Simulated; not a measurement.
# NdS2Rb, PBE: a self-consistent calculation at fixed positions

Program: an electronic-structure code (development build), plane waves with its own PAW datasets. The cell is a slab in vacuum. It was generated, and needn't be a real material.

## Input

Lengths are in Å, energies in eV and positions fractional. Keys for the starting density, mixing and convergence are left out.

```yaml
crystal:
  lattice:
    - [9.274505, 0.0, 0.0]
    - [0.138188, -4.251169, 0.0]
    - [0.0, 0.0, 13.930553]
  atoms:
    - { symbol: Nd, position: [0.397358, 0.233036, 0.101908] }
    - { symbol: S, position: [0.601521, 0.772717, 0.095221] }
    - { symbol: S, position: [0.179386, 0.751422, 0.124593] }
    - { symbol: Rb, position: [0.895755, 0.27168, 0.108373] }
kpoints:
  mp_grid: { grid: [2, 4, 1], shift: [0.5, 0.5, 0.0] }
magnetization:
  spin_polarized: false
scf:
  occupations: { method: fermi_dirac }
  lower_state_search: "off"
hamiltonian:
  pseudopotentials: { kind: paw }
  xc: pbe
basis:
  ecutwfc: 420
```

## Result

- Free energy: -12405.8360 eV per cell, -3101.4590 eV per atom (its zero depends on the PAW datasets)
- Energy extrapolated to zero smearing: -12405.4939 eV per cell
- Valence electrons: 35
- k-points at the start of the run: 4
- Spin: not polarised

Electrons near each atom are the smooth valence density's integral over a sphere (radii in Å: Nd 1.40, S 1.32, Rb 1.40). The spheres may overlap, only waves up to 11 Å⁻¹ are summed, and the values aren't ionic charges.

| Atom | Electrons |
|---|---|
| Nd 1 | 11.42 |
| S 2 | 5.26 |
| S 3 | 5.20 |
| Rb 4 | 7.44 |

Long-wave Fourier components of the smooth valence density, as its integral over the cell times exp(-iG·r), in electrons:

| h k l | d, Å | Re | Im |
|---|---|---|---|
| 0 0 1 | 13.931 | 26.3 | -20.8 |
| 1 0 0 | 9.270 | -5.75 | -4.42 |
| 1 0 1 | 7.717 | -8.04 | -0.25 |
| 1 0 -1 | 7.717 | -1.85 | -5.64 |
| 0 0 2 | 6.965 | 6.90 | -29.0 |
| 1 0 2 | 5.569 | -6.65 | 4.61 |
| 1 0 -2 | 5.569 | 1.07 | -4.36 |
| 0 0 3 | 4.644 | -10.3 | -22.4 |
| 2 0 0 | 4.635 | 2.65 | 7.10 |
| 2 0 1 | 4.398 | 6.53 | 4.46 |
| 2 0 -1 | 4.398 | -1.84 | 6.96 |
| 0 1 0 | 4.251 | 0.83 | -6.15 |
| 1 0 3 | 4.152 | -2.36 | 7.05 |
| 1 0 -3 | 4.152 | 2.21 | -2.40 |

This state isn't known to be the ground state.
